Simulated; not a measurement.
# Pb2NiTeO6, r2SCAN: a self-consistent calculation at fixed positions

Program: an electronic-structure code (development build), plane waves with its own PAW datasets. The cell is a known structure type with other elements put in, at an estimated volume. It was generated, and needn't be a real material.

## Input

Lengths are in Å, energies in eV and positions fractional. Keys for the starting density, mixing and convergence are left out.

```yaml
crystal:
  lattice:
    - [-2.844353, 2.844353, 4.021314]
    - [2.844353, -2.844353, 4.021314]
    - [2.844353, 2.844353, -4.021314]
  atoms:
    - { symbol: Pb, position: [0.25, 0.75, 0.5] }
    - { symbol: Pb, position: [0.75, 0.25, 0.5] }
    - { symbol: Ni, position: [0.0, 0.0, 0.0] }
    - { symbol: Te, position: [0.5, 0.5, 0.0] }
    - { symbol: O, position: [0.26145, 0.26145, 0.5229] }
    - { symbol: O, position: [0.26145, 0.73855, 0.0] }
    - { symbol: O, position: [0.73855, 0.73855, 0.4771] }
    - { symbol: O, position: [0.73855, 0.26145, 0.0] }
    - { symbol: O, position: [0.2596, 0.2596, 0.0] }
    - { symbol: O, position: [0.7404, 0.7404, 0.0] }
kpoints:
  mp_grid: { grid: [4, 4, 5], shift: [0.5, 0.5, 0.0] }
magnetization:
  spin_polarized: false
scf:
  occupations: { method: fermi_dirac }
  lower_state_search: "off"
hamiltonian:
  pseudopotentials: { kind: paw }
  xc: r2scan
basis:
  ecutwfc: 500
```

## Result

- Free energy: -40088.1686 eV per cell, -4008.8169 eV per atom (its zero depends on the PAW datasets)
- Energy extrapolated to zero smearing: -40088.1136 eV per cell
- Valence electrons: 98
- k-points at the start of the run: 26
- Spin: not polarised

Electrons near each atom are the smooth valence density's integral over a sphere (radii in Å: Pb 1.40, Ni 1.38, Te 1.40, O 0.95). The spheres may overlap, only waves up to 11 Å⁻¹ are summed, and the values aren't ionic charges.

| Atom | Electrons |
|---|---|
| Pb 1 | 11.70 |
| Pb 2 | 11.70 |
| Ni 3 | 17.40 |
| Te 4 | 15.33 |
| O 5 | 5.75 |
| O 6 | 5.75 |
| O 7 | 5.75 |
| O 8 | 5.75 |
| O 9 | 5.74 |
| O 10 | 5.74 |

Long-wave Fourier components of the smooth valence density, as the integral over the cell of the density times exp(-iG·r), in electrons:

| h k l | d, Å | Re | Im |
|---|---|---|---|
| 0 1 0 | 4.644 | 1.36 | 0.00 |
| 0 1 -1 | 4.644 | 1.36 | 0.00 |
| 1 0 0 | 4.644 | 1.36 | 0.00 |
| 1 0 -1 | 4.644 | 1.36 | 0.00 |
| 0 0 1 | 4.022 | 17.8 | 0.00 |
| 1 -1 0 | 4.022 | 17.8 | 0.00 |
| 1 1 -1 | 4.021 | 17.7 | 0.00 |
| 1 -1 1 | 2.844 | 27.3 | 0.00 |
| 1 -1 -1 | 2.844 | 27.3 | 0.00 |
| 0 2 -1 | 2.844 | 27.3 | 0.00 |
| 1 1 0 | 2.844 | 27.3 | 0.00 |
| 1 1 -2 | 2.844 | 27.3 | 0.00 |
| 2 0 -1 | 2.844 | 27.3 | 0.00 |
| 0 1 1 | 2.426 | 5.16 | 0.00 |

This state isn't known to be the ground state. Spin polarisation was switched off, and a magnetic state may lie much lower.
